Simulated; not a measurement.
# CsSbF6, a composed functional: a self-consistent calculation at fixed positions

Program: an electronic-structure code (development build), plane waves with its own PAW datasets. The cell is strained, with displaced atoms. It was generated, and needn't be a real material.

## Input

Lengths are in Å, energies in eV and positions fractional. Keys for the starting density, mixing and convergence are left out.

```yaml
crystal:
  lattice:
    - [3.975833, 2.324285, 2.683789]
    - [-4.124539, 2.378154, 2.852572]
    - [-0.027701, -4.560527, 2.650593]
  atoms:
    - { symbol: Cs, position: [0.515324, 0.517423, 0.50684] }
    - { symbol: Sb, position: [0.012226, 0.019565, 0.990721] }
    - { symbol: F, position: [0.175202, 0.285924, 0.912089] }
    - { symbol: F, position: [0.917575, 0.205921, 0.323775] }
    - { symbol: F, position: [0.294445, 0.901433, 0.200384] }
    - { symbol: F, position: [0.780832, 0.73447, 0.107882] }
    - { symbol: F, position: [0.076362, 0.801085, 0.724075] }
    - { symbol: F, position: [0.733312, 0.097105, 0.82764] }
kpoints:
  mp_grid: { grid: [2, 2, 2], shift: [0, 0, 0] }
magnetization:
  spin_polarized: false
scf:
  occupations: { method: fermi_dirac }
hamiltonian:
  pseudopotentials: { kind: paw }
  xc:
    exchange: hjs_pbesol
    correlation: pbesol
    exx: { coeff: 0.2, omega: 0.163 }
basis:
  ecutwfc: 420
```

## Result

The hybrid ran on the mesh above. Its free energy and density were then corrected to a 4×4×4 mesh, by adding the change that a PBEsol run showed between the two meshes.

- Free energy: -16851.8609 eV per cell, -2106.4826 eV per atom (its zero depends on the PAW datasets)
- Valence electrons: 66
- k-points at the start of the run: 8
- Spin: not polarised

Electrons near each atom are the smooth valence density's integral over a sphere (radii in Å: Cs 1.40, Sb 1.40, F 0.96). The spheres may overlap, only waves up to 11 Å⁻¹ are summed, and the values aren't ionic charges.

| Atom | Electrons |
|---|---|
| Cs 1 | 6.68 |
| Sb 2 | 14.65 |
| F 3 | 6.84 |
| F 4 | 6.68 |
| F 5 | 6.71 |
| F 6 | 6.69 |
| F 7 | 6.78 |
| F 8 | 6.86 |

Long-wave Fourier components of the smooth valence density, as its integral over the cell times exp(-iG·r), in electrons:

| h k l | d, Å | Re | Im |
|---|---|---|---|
| 0 1 0 | 5.475 | 18.2 | -0.61 |
| 1 0 0 | 5.245 | 19.0 | 0.80 |
| 0 0 1 | 5.191 | 17.4 | 0.26 |
| 1 -1 0 | 4.047 | 14.5 | 3.46 |
| 0 1 -1 | 4.024 | 13.7 | -0.97 |
| 1 0 -1 | 3.982 | 12.9 | -3.70 |
| 1 1 0 | 3.572 | 15.2 | -4.06 |
| 0 1 1 | 3.554 | 17.1 | -0.64 |
| 1 0 1 | 3.454 | 13.7 | 1.72 |
| 1 1 -1 | 3.221 | 11.5 | -2.40 |
| 1 -1 -1 | 3.219 | 10.8 | 0.70 |
| 1 -1 1 | 3.165 | 11.5 | 2.38 |
| 0 2 0 | 2.737 | -4.71 | -0.82 |
| 1 1 1 | 2.726 | -17.7 | 2.00 |

This state isn't known to be the ground state.
